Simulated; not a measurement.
# ThBi2, PBE0: a self-consistent calculation at fixed positions

Program: an electronic-structure code (development build), plane waves with its own PAW datasets. The cell is a known structure type with other elements put in, at an estimated volume. It was generated, and needn't be a real material.

## Input

Lengths are in Å, energies in eV and positions fractional. Keys for the starting density, mixing and convergence are left out.

```yaml
crystal:
  lattice:
    - [2.634454, 4.563008, 0.0]
    - [-2.634454, 4.563008, 0.0]
    - [0.0, 0.0, 4.159665]
  atoms:
    - { symbol: Th, position: [0.0, 0.0, 0.0] }
    - { symbol: Bi, position: [0.3333, 0.3334, 0.5] }
    - { symbol: Bi, position: [0.6666, 0.6667, 0.5] }
kpoints:
  mp_grid: { grid: [2, 2, 3], shift: [0, 0, 0] }
magnetization:
  spin_polarized: false
scf:
  occupations: { method: fermi_dirac }
hamiltonian:
  pseudopotentials: { kind: paw }
  xc: pbe0
basis:
  ecutwfc: 420
```

## Result

The hybrid ran on the mesh above. Its free energy and density were then corrected to a 4×4×4 mesh, by adding the change that a PBE run showed between the two meshes.

- Free energy: -38027.2345 eV per cell, -12675.7448 eV per atom (its zero depends on the PAW datasets)
- Valence electrons: 42
- k-points at the start of the run: 6
- Spin: not polarised

Electrons near each atom are the smooth valence density's integral over a sphere (radii in Å: Th 1.40, Bi 1.40). The spheres may overlap, only waves up to 11 Å⁻¹ are summed, and the values aren't ionic charges.

| Atom | Electrons |
|---|---|
| Th 1 | 8.31 |
| Bi 2 | 12.91 |
| Bi 3 | 12.91 |

Long-wave Fourier components of the smooth valence density, as the integral over the cell of the density times exp(-iG·r), in electrons:

| h k l | d, Å | Re | Im |
|---|---|---|---|
| 1 0 0 | 4.563 | -4.23 | 0.00 |
| 0 1 0 | 4.563 | -4.23 | 0.00 |
| 1 1 0 | 4.563 | -4.22 | 0.00 |
| 0 0 1 | 4.160 | -14.8 | 0.00 |
| 0 1 1 | 3.074 | 11.9 | 0.00 |
| 0 1 -1 | 3.074 | 11.9 | 0.00 |
| 1 0 1 | 3.074 | 11.9 | 0.00 |
| 1 0 -1 | 3.074 | 11.9 | 0.00 |
| 1 1 1 | 3.074 | 11.9 | 0.00 |
| 1 1 -1 | 3.074 | 11.9 | 0.00 |
| 1 -1 0 | 2.635 | 16.3 | 0.01 |
| 1 2 0 | 2.635 | 16.3 | 0.00 |
| 2 1 0 | 2.635 | 16.3 | 0.00 |
| 2 0 0 | 2.281 | -3.72 | 0.00 |

This state isn't known to be the ground state.
